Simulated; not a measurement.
# K3F9Co3, a composed functional: a self-consistent calculation at fixed positions

Program: an electronic-structure code (development build), plane waves with its own PAW datasets. The cell is a slab in vacuum. It was generated, and needn't be a real material.

## Input

Lengths are in Å, energies in eV and positions fractional. Keys for the starting density, mixing and convergence are left out.

```yaml
crystal:
  lattice:
    - [4.112934, 0.0, 0.0]
    - [-0.030187, 3.957078, 0.0]
    - [0.0, 0.0, 24.861526]
  atoms:
    - { symbol: K, position: [0.955133, 0.069695, 0.125196] }
    - { symbol: K, position: [0.960621, 0.098584, 0.290818] }
    - { symbol: K, position: [0.932505, 0.153654, 0.458836] }
    - { symbol: F, position: [0.464232, 0.539494, 0.116567] }
    - { symbol: F, position: [0.440123, 0.624656, 0.291328] }
    - { symbol: F, position: [0.406364, 0.627239, 0.460085] }
    - { symbol: F, position: [0.99, 0.524297, 0.045689] }
    - { symbol: F, position: [0.980205, 0.565041, 0.208164] }
    - { symbol: F, position: [0.949658, 0.606822, 0.374206] }
    - { symbol: F, position: [0.485676, 0.998725, 0.041163] }
    - { symbol: F, position: [0.457205, 0.087065, 0.203693] }
    - { symbol: F, position: [0.424961, 0.14831, 0.366513] }
    - { symbol: Co, position: [0.497606, 0.522754, 0.039525] }
    - { symbol: Co, position: [0.470106, 0.572132, 0.211511] }
    - { symbol: Co, position: [0.45138, 0.638854, 0.367481] }
kpoints:
  mp_grid: { grid: [5, 5, 1], shift: [0.5, 0.0, 0.0] }
magnetization:
  spin_polarized: false
scf:
  occupations: { method: fermi_dirac, width: 0.0775 }
  lower_state_search: "off"
hamiltonian:
  pseudopotentials: { kind: paw }
  xc: { exchange: { rpw86: 0.51, b88: 0.49 }, correlation: pbe }
basis:
  ecutwfc: 420
```

## Result

- Free energy: -27394.5945 eV per cell, -1826.3063 eV per atom (its zero depends on the PAW datasets)
- Energy extrapolated to zero smearing: -27394.4676 eV per cell
- Valence electrons: 141
- k-points at the start of the run: 13
- Spin: not polarised

Electrons near each atom are the smooth valence density's integral over a sphere (radii in Å: K 1.40, F 0.96, Co 1.39). The spheres may overlap, only waves up to 11 Å⁻¹ are summed, and the values aren't ionic charges.

| Atom | Electrons |
|---|---|
| K 1 | 7.84 |
| K 2 | 7.83 |
| K 3 | 7.81 |
| F 4 | 6.68 |
| F 5 | 6.73 |
| F 6 | 6.64 |
| F 7 | 6.67 |
| F 8 | 6.70 |
| F 9 | 6.69 |
| F 10 | 6.70 |
| F 11 | 6.71 |
| F 12 | 6.71 |
| Co 13 | 16.60 |
| Co 14 | 16.58 |
| Co 15 | 16.70 |

Long-wave Fourier components of the smooth valence density, as its integral over the cell times exp(-iG·r), in electrons:

| h k l | d, Å | Re | Im |
|---|---|---|---|
| 0 0 1 | 24.861 | 8.83 | -90.7 |
| 0 0 2 | 12.431 | -1.61 | 0.02 |
| 0 0 3 | 8.287 | 13.6 | -29.1 |
| 0 0 4 | 6.215 | 1.59 | -5.92 |
| 0 0 5 | 4.972 | 22.0 | -19.9 |
| 0 0 6 | 4.144 | 4.22 | -40.9 |
| 1 0 0 | 4.113 | -39.7 | -10.3 |
| 1 0 1 | 4.058 | -17.0 | 28.8 |
| 1 0 -1 | 4.058 | -1.21 | -22.0 |
| 0 1 0 | 3.957 | -37.1 | 16.8 |
| 0 1 1 | 3.908 | 3.64 | 19.9 |
| 0 1 -1 | 3.908 | -21.4 | -25.8 |
| 1 0 2 | 3.905 | 4.91 | 3.45 |
| 1 0 -2 | 3.905 | -3.62 | 2.47 |

This state isn't known to be the ground state.
